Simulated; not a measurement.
# CuCr2Se4, r2SCAN +U: a self-consistent calculation at fixed positions

Program: an electronic-structure code (development build), plane waves with its own PAW datasets. The cell is a known structure type with other elements put in, then strained and with its atoms displaced. It was generated, and needn't be a real material.

## Input

Lengths are in Å, energies in eV and positions fractional. Keys for the starting density, mixing and convergence are left out.

```yaml
crystal:
  lattice:
    - [0.000846, 5.498292, -0.000285]
    - [5.499007, 0.000846, -0.00055]
    - [2.750471, 2.749852, -5.446535]
  atoms:
    - { symbol: Cu, position: [0.013438, 0.031385, 0.019329] }
    - { symbol: Cr, position: [0.742548, 0.242355, 0.500265] }
    - { symbol: Se, position: [0.365729, 0.378006, 0.738664] }
    - { symbol: Se, position: [0.594531, 0.119308, 0.28541] }
    - { symbol: Se, position: [0.873032, 0.859032, 0.748193] }
    - { symbol: Se, position: [0.136959, 0.636602, 0.256087] }
    - { symbol: Cr, position: [0.498288, 0.498644, 0.991828] }
kpoints:
  mp_grid: { grid: [4, 4, 4], shift: [0.0, 0.0, 0.0] }
magnetization:
  spin_polarized: false
scf:
  occupations: { method: fermi_dirac }
  lower_state_search: "off"
hamiltonian:
  pseudopotentials: { kind: paw }
  xc: r2scan
  hubbard:
    projectors: all-electron-ortho-atomic
    sites:
      - { species: Cr, l: d, u_eff: 3.48 }
      - { species: Cu, l: d, u_eff: 4.09 }
basis:
  ecutwfc: 500
```

## Result

- Free energy: -35301.5314 eV per cell, -5043.0759 eV per atom (its zero depends on the PAW datasets)
- Energy extrapolated to zero smearing: -35301.4696 eV per cell
- Valence electrons: 111
- k-points at the start of the run: 36
- Spin: not polarised

Electrons near each atom are the smooth valence density's integral over a sphere (radii in Å: Cu 1.40, Cr 1.40, Se 1.40). The spheres may overlap, only waves up to 11 Å⁻¹ are summed, and the values aren't ionic charges.

| Atom | Electrons |
|---|---|
| Cu 1 | 18.65 |
| Cr 2 | 13.37 |
| Se 3 | 15.23 |
| Se 4 | 15.22 |
| Se 5 | 15.12 |
| Se 6 | 15.10 |
| Cr 7 | 13.31 |

Eigenvalues of the Hubbard occupation matrices (for one spin):

- Cu 1 3d: 0.96 0.97 0.98 0.99 0.99
- Cr 2 3d: 0.21 0.28 0.43 0.54 0.96
- Cr 7 3d: 0.17 0.23 0.24 0.83 0.93

Long-wave Fourier components of the smooth valence density, as its integral over the cell times exp(-iG·r), in electrons:

| h k l | d, Å | Re | Im |
|---|---|---|---|
| 0 0 1 | 5.446 | 12.4 | -1.14 |
| 0 1 1 | 4.909 | 2.79 | 5.90 |
| 1 0 1 | 4.909 | 5.68 | -14.0 |
| 0 1 0 | 4.909 | 5.38 | -12.9 |
| 1 0 0 | 4.908 | 2.73 | 6.95 |
| 1 1 1 | 3.889 | 14.8 | -11.8 |
| 1 -1 0 | 3.888 | 16.1 | -0.21 |
| 1 1 2 | 3.165 | 30.6 | -49.7 |
| 1 1 0 | 3.164 | 30.9 | 41.6 |
| 1 -1 -1 | 3.164 | 37.2 | -41.3 |
| 1 -1 1 | 3.164 | 34.5 | 45.3 |
| 0 1 2 | 3.030 | 6.86 | -15.2 |
| 1 0 2 | 3.030 | 1.78 | 4.06 |
| 1 0 -1 | 3.030 | 9.87 | -11.1 |

A later search on this cell and these settings reached a state 7.9 meV per atom lower, so the state above isn't the ground state.
